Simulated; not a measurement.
# Hf2I2Ge2, r2SCAN: a self-consistent calculation at fixed positions

Program: an electronic-structure code (development build), plane waves with its own PAW datasets. The cell is a known structure type with other elements put in, at an estimated volume. It was generated, and needn't be a real material.

## Input

Lengths are in Å, energies in eV and positions fractional. Keys for the starting density, mixing and convergence are left out.

```yaml
crystal:
  lattice:
    - [4.069747, 0.0, 0.0]
    - [0.0, 4.069747, 0.0]
    - [0.0, 0.0, 8.938721]
  atoms:
    - { symbol: Hf, position: [0.0, 0.5, 0.241] }
    - { symbol: Hf, position: [0.5, 0.0, 0.759] }
    - { symbol: I, position: [0.0, 0.5, 0.62] }
    - { symbol: I, position: [0.5, 0.0, 0.38] }
    - { symbol: Ge, position: [0.0, 0.0, 0.0] }
    - { symbol: Ge, position: [0.5, 0.5, 0.0] }
kpoints:
  mp_grid: { grid: [5, 5, 2], shift: [0.0, 0.0, 0.5] }
magnetization:
  spin_polarized: false
scf:
  occupations: { method: fermi_dirac }
  lower_state_search: "off"
hamiltonian:
  pseudopotentials: { kind: paw }
  xc: r2scan
basis:
  ecutwfc: 500
```

## Result

- Free energy: -55129.2107 eV per cell, -9188.2018 eV per atom (its zero depends on the PAW datasets)
- Energy extrapolated to zero smearing: -55129.1465 eV per cell
- Valence electrons: 114
- k-points at the start of the run: 6
- Spin: not polarised

Electrons near each atom are the smooth valence density's integral over a sphere (radii in Å: Hf 1.40, I 1.40, Ge 1.40). The spheres may overlap, only waves up to 11 Å⁻¹ are summed, and the values aren't ionic charges.

| Atom | Electrons |
|---|---|
| Hf 1 | 23.74 |
| Hf 2 | 23.74 |
| I 3 | 15.14 |
| I 4 | 15.14 |
| Ge 5 | 12.85 |
| Ge 6 | 12.85 |

Long-wave Fourier components of the smooth valence density, as its integral over the cell times exp(-iG·r), in electrons:

| h k l | d, Å | Re | Im |
|---|---|---|---|
| 0 0 1 | 8.939 | 6.44 | 0.00 |
| 0 0 2 | 4.469 | -17.0 | 0.00 |
| 0 1 1 | 3.704 | 0.00 | 22.8 |
| 0 1 -1 | 3.704 | 0.00 | -22.8 |
| 1 0 1 | 3.704 | 0.00 | -22.8 |
| 1 0 -1 | 3.704 | 0.00 | 22.8 |
| 0 1 2 | 3.009 | 0.00 | 24.3 |
| 0 1 -2 | 3.009 | 0.00 | -24.3 |
| 1 0 2 | 3.009 | 0.00 | -24.3 |
| 1 0 -2 | 3.009 | 0.00 | 24.3 |
| 0 0 3 | 2.980 | 25.8 | 0.00 |
| 1 1 0 | 2.878 | -34.3 | 0.00 |
| 1 -1 0 | 2.878 | -34.3 | 0.00 |
| 1 1 1 | 2.739 | 30.0 | 0.00 |

This state isn't known to be the ground state.
